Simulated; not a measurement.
# Cr2Pb2Sr2, HSE06: a self-consistent calculation at fixed positions

Program: an electronic-structure code (development build), plane waves with its own PAW datasets. The cell is a known structure type with other elements put in, at an estimated volume. It was generated, and needn't be a real material.

## Input

Lengths are in Å, energies in eV and positions fractional. Keys for the starting density, mixing and convergence are left out.

```yaml
crystal:
  lattice:
    - [4.678906, 0.0, 0.0]
    - [-2.339453, 4.052054, 0.0]
    - [0.0, 0.0, 9.474761]
  atoms:
    - { symbol: Cr, position: [0.3333, 0.6667, 0.75], spin: 3.0 }
    - { symbol: Cr, position: [0.6666, 0.3333, 0.25], spin: 3.0 }
    - { symbol: Pb, position: [0.3333, 0.6667, 0.25] }
    - { symbol: Pb, position: [0.6666, 0.3333, 0.75] }
    - { symbol: Sr, position: [0.0, 0.0, 0.0] }
    - { symbol: Sr, position: [0.0, 0.0, 0.5] }
kpoints:
  mp_grid: { grid: [3, 3, 1], shift: [0, 0, 0] }
magnetization:
  spin_polarized: true
scf:
  occupations: { method: fermi_dirac, width: 0.0325 }
hamiltonian:
  pseudopotentials: { kind: paw }
  xc: hse06
basis:
  ecutwfc: 420
```

## Result

The hybrid ran on the mesh above. Its free energy and density were then corrected to a 5×5×2 mesh, by adding the change that a PBE run showed between the two meshes.

- Free energy: -37668.1373 eV per cell, -6278.0229 eV per atom (its zero depends on the PAW datasets)
- Valence electrons: 76
- k-points at the start of the run: 4
- Spin: collinear
- Total spin moment of the cell: about 8.2 μB

Electrons near each atom are the smooth valence density's integral over a sphere (radii in Å: Cr 1.40, Pb 1.40, Sr 1.40). The spheres may overlap, only waves up to 11 Å⁻¹ are summed, and the values aren't ionic charges. The spin moments are the program's own, from other spheres that don't overlap.

| Atom | Electrons | Spin moment, μB |
|---|---|---|
| Cr 1 | 13.09 | 3.89 |
| Cr 2 | 13.09 | 3.89 |
| Pb 3 | 12.26 | -0.18 |
| Pb 4 | 12.26 | -0.18 |
| Sr 5 | 7.98 | 0.01 |
| Sr 6 | 7.98 | 0.01 |

Long-wave Fourier components of the smooth valence density, as its integral over the cell times exp(-iG·r), in electrons:

| h k l | d, Å | Re | Im |
|---|---|---|---|
| 0 0 2 | 4.737 | -31.3 | 0.00 |
| 0 1 0 | 4.052 | -8.42 | 0.00 |
| 1 0 0 | 4.052 | -8.43 | -0.01 |
| 1 -1 0 | 4.052 | -8.43 | -0.01 |
| 0 1 1 | 3.726 | -2.50 | 0.00 |
| 0 1 -1 | 3.726 | 2.50 | 0.00 |
| 1 0 1 | 3.726 | 2.50 | 0.00 |
| 1 0 -1 | 3.726 | -2.50 | 0.00 |
| 1 -1 1 | 3.726 | -2.50 | 0.00 |
| 1 -1 -1 | 3.726 | 2.50 | 0.00 |
| 0 1 2 | 3.079 | 26.7 | 0.00 |
| 0 1 -2 | 3.079 | 26.7 | 0.00 |
| 1 0 2 | 3.079 | 26.7 | 0.01 |
| 1 0 -2 | 3.079 | 26.7 | 0.01 |

This state isn't known to be the ground state.
